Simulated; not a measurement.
# LaPt5, a composed functional: a self-consistent calculation at fixed positions

Program: an electronic-structure code (development build), plane waves with its own PAW datasets. The cell matches entry 1538760 of the Crystallography Open Database, at 0.973 times its volume per atom.

## Input

Lengths are in Å, energies in eV and positions fractional. Keys for the starting density, mixing and convergence are left out.

```yaml
crystal:
  lattice:
    - [2.668806, 4.622505, 0.0]
    - [-2.668806, 4.622505, 0.0]
    - [0.0, 0.0, 4.336686]
  atoms:
    - { symbol: La, position: [0.0, 0.0, 0.0] }
    - { symbol: Pt, position: [0.3333, 0.3334, 0.0] }
    - { symbol: Pt, position: [0.6666, 0.6667, 0.0] }
    - { symbol: Pt, position: [0.5, 0.5, 0.5] }
    - { symbol: Pt, position: [0.5, 0.0, 0.5] }
    - { symbol: Pt, position: [0.0, 0.5, 0.5] }
kpoints:
  mp_grid: { grid: [4, 4, 4], shift: [0.0, 0.0, 0.0] }
magnetization:
  spin_polarized: false
scf:
  occupations: { method: fermi_dirac, width: 0.0641 }
  lower_state_search: "off"
hamiltonian:
  pseudopotentials: { kind: paw }
  xc: { exchange: r2scan, correlation: pbe }
basis:
  ecutwfc: 500
```

## Result

- Free energy: -68943.3065 eV per cell, -11490.5511 eV per atom (its zero depends on the PAW datasets)
- Energy extrapolated to zero smearing: -68943.2846 eV per cell
- Valence electrons: 101
- k-points at the start of the run: 21
- Spin: not polarised

Electrons near each atom are the smooth valence density's integral over a sphere (radii in Å: La 1.40, Pt 1.40). The spheres may overlap, only waves up to 11 Å⁻¹ are summed, and the values aren't ionic charges.

| Atom | Electrons |
|---|---|
| La 1 | 8.19 |
| Pt 2 | 17.26 |
| Pt 3 | 17.26 |
| Pt 4 | 17.26 |
| Pt 5 | 17.26 |
| Pt 6 | 17.26 |

Long-wave Fourier components of the smooth valence density, as its integral over the cell times exp(-iG·r), in electrons:

| h k l | d, Å | Re | Im |
|---|---|---|---|
| 0 1 0 | 4.622 | -22.0 | 0.00 |
| 1 0 0 | 4.622 | -22.0 | 0.00 |
| 1 1 0 | 4.622 | -22.0 | 0.00 |
| 0 0 1 | 4.337 | -7.43 | 0.00 |
| 0 1 1 | 3.163 | 4.29 | 0.00 |
| 0 1 -1 | 3.163 | 4.29 | 0.00 |
| 1 0 1 | 3.163 | 4.29 | 0.00 |
| 1 0 -1 | 3.163 | 4.29 | 0.00 |
| 1 1 1 | 3.163 | 4.30 | 0.00 |
| 1 1 -1 | 3.163 | 4.30 | 0.00 |
| 1 -1 0 | 2.669 | 12.6 | 0.01 |
| 1 2 0 | 2.669 | 12.6 | -0.01 |
| 2 1 0 | 2.669 | 12.6 | 0.01 |
| 0 2 0 | 2.311 | 18.2 | 0.01 |

This state isn't known to be the ground state.
